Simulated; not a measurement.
# Te6Mo6AgB, r2SCAN: a self-consistent calculation at fixed positions

Program: an electronic-structure code (development build), plane waves with its own PAW datasets. The cell is a crystal's, with a point defect. It was generated, and needn't be a real material.

## Input

Lengths are in Å, energies in eV and positions fractional. Keys for the starting density, mixing and convergence are left out.

```yaml
crystal:
  lattice:
    - [-0.036907, 4.799473, -0.012184]
    - [9.028274, -2.469969, 0.026536]
    - [4.515535, -0.014076, -8.238126]
  atoms:
    - { symbol: Te, position: [0.868528, 0.753874, 0.633094] }
    - { symbol: Te, position: [0.142126, 0.235836, 0.352272] }
    - { symbol: Mo, position: [0.679766, 0.440862, 0.694731] }
    - { symbol: Mo, position: [0.239586, 0.557177, 0.309559] }
    - { symbol: Ag, position: [0.019958, 0.005593, 0.003577] }
    - { symbol: Mo, position: [0.847129, 0.69399, 0.368012] }
    - { symbol: Mo, position: [0.1052, 0.307507, 0.616551] }
    - { symbol: Te, position: [0.831853, 0.642587, 0.113994] }
    - { symbol: Te, position: [0.149651, 0.357057, 0.891846] }
    - { symbol: Te, position: [0.525074, 0.063133, 0.756114] }
    - { symbol: Te, position: [0.463412, 0.909344, 0.255707] }
    - { symbol: Mo, position: [0.671736, 0.365462, 0.441598] }
    - { symbol: Mo, position: [0.330176, 0.648493, 0.549201] }
    - { symbol: B, position: [0.441405, 0.771861, 0.822529] }
kpoints:
  mp_grid: { grid: [4, 3, 3], shift: [0.5, 0.5, 0.5] }
magnetization:
  spin_polarized: false
scf:
  occupations: { method: fermi_dirac, width: 0.0172 }
  lower_state_search: "off"
hamiltonian:
  pseudopotentials: { kind: paw }
  xc: r2scan
basis:
  ecutwfc: 500
```

## Result

- Free energy: -79532.3754 eV per cell, -5680.8840 eV per atom (its zero depends on the PAW datasets)
- Energy extrapolated to zero smearing: -79532.3754 eV per cell
- Valence electrons: 202
- k-points at the start of the run: 18
- Spin: not polarised

Electrons near each atom are the smooth valence density's integral over a sphere (radii in Å: Te 1.40, Mo 1.40, Ag 1.40, B 1.15). The spheres may overlap, only waves up to 11 Å⁻¹ are summed, and the values aren't ionic charges.

| Atom | Electrons |
|---|---|
| Te 1 | 14.26 |
| Te 2 | 14.17 |
| Mo 3 | 12.64 |
| Mo 4 | 12.72 |
| Ag 5 | 17.94 |
| Mo 6 | 12.74 |
| Mo 7 | 12.63 |
| Te 8 | 14.24 |
| Te 9 | 14.16 |
| Te 10 | 14.14 |
| Te 11 | 14.20 |
| Mo 12 | 12.66 |
| Mo 13 | 12.70 |
| B 14 | 2.07 |

Long-wave Fourier components of the smooth valence density, as its integral over the cell times exp(-iG·r), in electrons:

| h k l | d, Å | Re | Im |
|---|---|---|---|
| 0 0 1 | 8.248 | -28.4 | -0.81 |
| 0 1 0 | 7.910 | -21.4 | 4.80 |
| 0 1 1 | 7.904 | 54.8 | -0.01 |
| 0 1 -1 | 4.696 | 9.70 | -2.51 |
| 0 1 2 | 4.692 | 22.0 | -2.23 |
| 1 -1 0 | 4.613 | 16.0 | 0.99 |
| 1 0 0 | 4.572 | 19.5 | -2.12 |
| 0 2 1 | 4.505 | 21.6 | 1.13 |
| 1 -1 -1 | 4.279 | 9.87 | 0.99 |
| 1 0 1 | 4.266 | 7.86 | -7.25 |
| 0 0 2 | 4.124 | -8.66 | 3.33 |
| 0 2 0 | 3.955 | -5.64 | 0.78 |
| 0 2 2 | 3.952 | -17.9 | -1.21 |
| 1 -1 1 | 3.813 | 11.8 | -1.75 |

This state isn't known to be the ground state.
